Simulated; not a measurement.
# Rh4Lu2, r2SCAN: a self-consistent calculation at fixed positions

Program: an electronic-structure code (development build), plane waves with its own PAW datasets. The cell is strained, with displaced atoms. It was generated, and needn't be a real material.

## Input

Lengths are in Å, energies in eV and positions fractional. Keys for the starting density, mixing and convergence are left out.

```yaml
crystal:
  lattice:
    - [0.104852, 3.67, 3.82453]
    - [3.768044, 0.068802, 3.86058]
    - [3.83395, 3.771955, 0.002896]
  atoms:
    - { symbol: Rh, position: [0.623155, 0.634793, 0.626076] }
    - { symbol: Rh, position: [0.15035, 0.620839, 0.61499] }
    - { symbol: Rh, position: [0.636048, 0.617074, 0.113609] }
    - { symbol: Rh, position: [0.62504, 0.143091, 0.609572] }
    - { symbol: Lu, position: [0.01241, 0.012582, 0.003178] }
    - { symbol: Lu, position: [0.248683, 0.25083, 0.259521] }
kpoints:
  mp_grid: { grid: [4, 4, 4], shift: [0.5, 0.0, 0.5] }
magnetization:
  spin_polarized: false
scf:
  occupations: { method: methfessel_paxton, width: 0.0206 }
  lower_state_search: "off"
hamiltonian:
  pseudopotentials: { kind: paw }
  xc: r2scan
basis:
  ecutwfc: 500
```

## Result

- Free energy: -55152.9680 eV per cell, -9192.1613 eV per atom (its zero depends on the PAW datasets)
- Energy extrapolated to zero smearing: -55152.9680 eV per cell
- Valence electrons: 118
- k-points at the start of the run: 32
- Spin: not polarised

Electrons near each atom are the smooth valence density's integral over a sphere (radii in Å: Rh 1.40, Lu 1.40). The spheres may overlap, only waves up to 11 Å⁻¹ are summed, and the values aren't ionic charges.

| Atom | Electrons |
|---|---|
| Rh 1 | 16.39 |
| Rh 2 | 16.46 |
| Rh 3 | 16.40 |
| Rh 4 | 16.44 |
| Lu 5 | 22.88 |
| Lu 6 | 22.88 |

Long-wave Fourier components of the smooth valence density, as the integral over the cell of the density times exp(-iG·r), in electrons:

| h k l | d, Å | Re | Im |
|---|---|---|---|
| 1 1 1 | 4.407 | 2.30 | -2.61 |
| 0 0 1 | 4.404 | -0.76 | -2.43 |
| 0 1 0 | 4.297 | -0.16 | -4.04 |
| 1 0 0 | 4.243 | 0.34 | -3.68 |
| 1 1 0 | 3.841 | 2.02 | -3.30 |
| 0 1 1 | 3.745 | -1.12 | -0.66 |
| 1 0 1 | 3.684 | 2.36 | -0.88 |
| 1 2 1 | 2.696 | 31.5 | -2.08 |
| 1 1 2 | 2.689 | 31.6 | -4.89 |
| 0 1 -1 | 2.671 | 31.9 | 1.28 |
| 1 0 -1 | 2.667 | 32.0 | 2.90 |
| 2 1 1 | 2.646 | 31.3 | -2.49 |
| 1 -1 0 | 2.568 | 31.0 | 0.46 |
| 2 2 1 | 2.313 | 21.5 | -33.2 |

This state isn't known to be the ground state.
